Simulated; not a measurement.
# F6CrHg, a composed functional: a self-consistent calculation at fixed positions

Program: an electronic-structure code (development build), plane waves with its own PAW datasets. The cell is disordered. It was generated, and needn't be a real material.

## Input

Lengths are in Å, energies in eV and positions fractional. Keys for the starting density, mixing and convergence are left out.

```yaml
crystal:
  lattice:
    - [4.960733, -0.726946, -0.232967]
    - [0.259809, 4.416868, 0.37637]
    - [-0.060071, -0.217767, 5.347509]
  atoms:
    - { symbol: F, position: [0.762117, 0.976624, 0.83771] }
    - { symbol: F, position: [0.673432, 0.332963, 0.029607] }
    - { symbol: F, position: [0.013398, 0.260699, 0.254066] }
    - { symbol: F, position: [0.277475, 0.798188, 0.510255] }
    - { symbol: F, position: [0.428335, 0.46601, 0.737728] }
    - { symbol: F, position: [0.463716, 0.197144, 0.383531] }
    - { symbol: Cr, position: [0.765271, 0.7256, 0.39271] }
    - { symbol: Hg, position: [0.265225, 0.913395, 0.983529] }
kpoints:
  mp_grid: { grid: [4, 4, 4], shift: [0.0, 0.0, 0.0] }
magnetization:
  spin_polarized: false
scf:
  occupations: { method: fermi_dirac, width: 0.0274 }
  lower_state_search: "off"
hamiltonian:
  pseudopotentials: { kind: paw }
  xc: { exchange: r2scan, correlation: pbesol }
basis:
  ecutwfc: 500
```

## Result

- Free energy: -22080.3561 eV per cell, -2760.0445 eV per atom (its zero depends on the PAW datasets)
- Energy extrapolated to zero smearing: -22080.3517 eV per cell
- Valence electrons: 76
- k-points at the start of the run: 36
- Spin: not polarised

Electrons near each atom are the smooth valence density's integral over a sphere (radii in Å: F 0.96, Cr 1.40, Hg 1.40). The spheres may overlap, only waves up to 11 Å⁻¹ are summed, and the values aren't ionic charges.

| Atom | Electrons |
|---|---|
| F 1 | 6.61 |
| F 2 | 6.51 |
| F 3 | 6.58 |
| F 4 | 6.57 |
| F 5 | 6.51 |
| F 6 | 6.57 |
| Cr 7 | 12.14 |
| Hg 8 | 18.05 |

Long-wave Fourier components of the smooth valence density, as its integral over the cell times exp(-iG·r), in electrons:

| h k l | d, Å | Re | Im |
|---|---|---|---|
| 0 0 1 | 5.341 | 5.30 | -5.14 |
| 1 0 0 | 4.993 | -9.70 | -3.88 |
| 0 1 0 | 4.419 | 12.2 | 6.76 |
| 1 0 -1 | 3.738 | -4.14 | 0.62 |
| 1 0 1 | 3.563 | 6.09 | -13.6 |
| 0 1 1 | 3.472 | 5.37 | -4.91 |
| 1 -1 0 | 3.464 | -1.06 | -11.9 |
| 0 1 -1 | 3.341 | 15.0 | -7.28 |
| 1 1 0 | 3.173 | 6.84 | -6.72 |
| 1 -1 -1 | 2.995 | -5.88 | -5.84 |
| 1 -1 1 | 2.825 | -15.7 | -4.56 |
| 1 1 -1 | 2.731 | 22.5 | -20.1 |
| 1 1 1 | 2.725 | 4.89 | 3.06 |
| 0 0 2 | 2.671 | 10.8 | 17.2 |

This state isn't known to be the ground state.
